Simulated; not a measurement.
# Dy2H6, PBE: a self-consistent calculation at fixed positions

Program: an electronic-structure code (development build), plane waves with its own PAW datasets. The cell is a known structure type with other elements put in, at an estimated volume. It was generated, and needn't be a real material.

## Input

Lengths are in Å, energies in eV and positions fractional. Keys for the starting density, mixing and convergence are left out.

```yaml
crystal:
  lattice:
    - [4.23407784, 0.0, 0.0]
    - [0.0, 4.23407784, 0.0]
    - [0.0, 0.0, 4.23407784]
  atoms:
    - { symbol: Dy, position: [0.0, 0.0, 0.0], spin: 5.0 }
    - { symbol: Dy, position: [0.5, 0.5, 0.5], spin: -5.0 }
    - { symbol: H, position: [0.25, 0.0, 0.5] }
    - { symbol: H, position: [0.5, 0.75, 0.0] }
    - { symbol: H, position: [0.75, 0.0, 0.5] }
    - { symbol: H, position: [0.5, 0.25, 0.0] }
    - { symbol: H, position: [0.0, 0.5, 0.75] }
    - { symbol: H, position: [0.0, 0.5, 0.25] }
kpoints:
  mp_grid: { grid: [4, 4, 4], shift: [0.5, 0.5, 0.5] }
magnetization:
  spin_polarized: true
scf:
  occupations: { method: fermi_dirac }
hamiltonian:
  pseudopotentials: { kind: paw }
  xc: pbe
basis:
  ecutwfc: 420
```

## Result

- Free energy: -21309.7480 eV per cell, -2663.7185 eV per atom (its zero depends on the PAW datasets)
- Energy extrapolated to zero smearing: -21309.5724 eV per cell
- Valence electrons: 46
- k-points at the start of the run: 32 (the crystal's symmetry wasn't imposed)
- Spin: collinear
- Total spin moment of the cell: about 0.0 μB

Electrons near each atom are the smooth valence density's integral over a sphere (radii in Å: Dy 1.40, H 0.66). The spheres may overlap, only waves up to 11 Å⁻¹ are summed, and the values aren't ionic charges. The spin moments are the program's own, from other spheres that don't overlap.

| Atom | Electrons | Spin moment, μB |
|---|---|---|
| Dy 1 | 17.73 | 4.79 |
| Dy 2 | 17.73 | -4.79 |
| H 3 | 0.65 | 0.01 |
| H 4 | 0.65 | -0.01 |
| H 5 | 0.65 | 0.01 |
| H 6 | 0.65 | -0.01 |
| H 7 | 0.65 | 0.00 |
| H 8 | 0.65 | 0.00 |

Long-wave Fourier components of the smooth valence density, as the integral over the cell of the density times exp(-iG·r), in electrons:

| h k l | d, Å | Re | Im |
|---|---|---|---|
| 0 1 1 | 2.994 | 23.5 | 0.00 |
| 0 1 -1 | 2.994 | 23.5 | 0.00 |
| 1 0 1 | 2.994 | 23.5 | 0.00 |
| 1 0 -1 | 2.994 | 23.5 | 0.00 |
| 1 1 0 | 2.994 | 23.5 | 0.00 |
| 1 -1 0 | 2.994 | 23.5 | 0.00 |
| 0 0 2 | 2.117 | 19.4 | 0.00 |
| 0 2 0 | 2.117 | 19.4 | 0.00 |
| 2 0 0 | 2.117 | 19.4 | 0.00 |
| 0 1 2 | 1.893 | 1.69 | 0.00 |
| 0 1 -2 | 1.893 | 1.68 | 0.00 |
| 0 2 1 | 1.893 | -1.68 | 0.00 |
| 0 2 -1 | 1.893 | -1.68 | 0.00 |
| 1 0 2 | 1.893 | -1.68 | 0.00 |

This state isn't known to be the ground state. An open f shell has many self-consistent states, and a run often ends in a higher one.
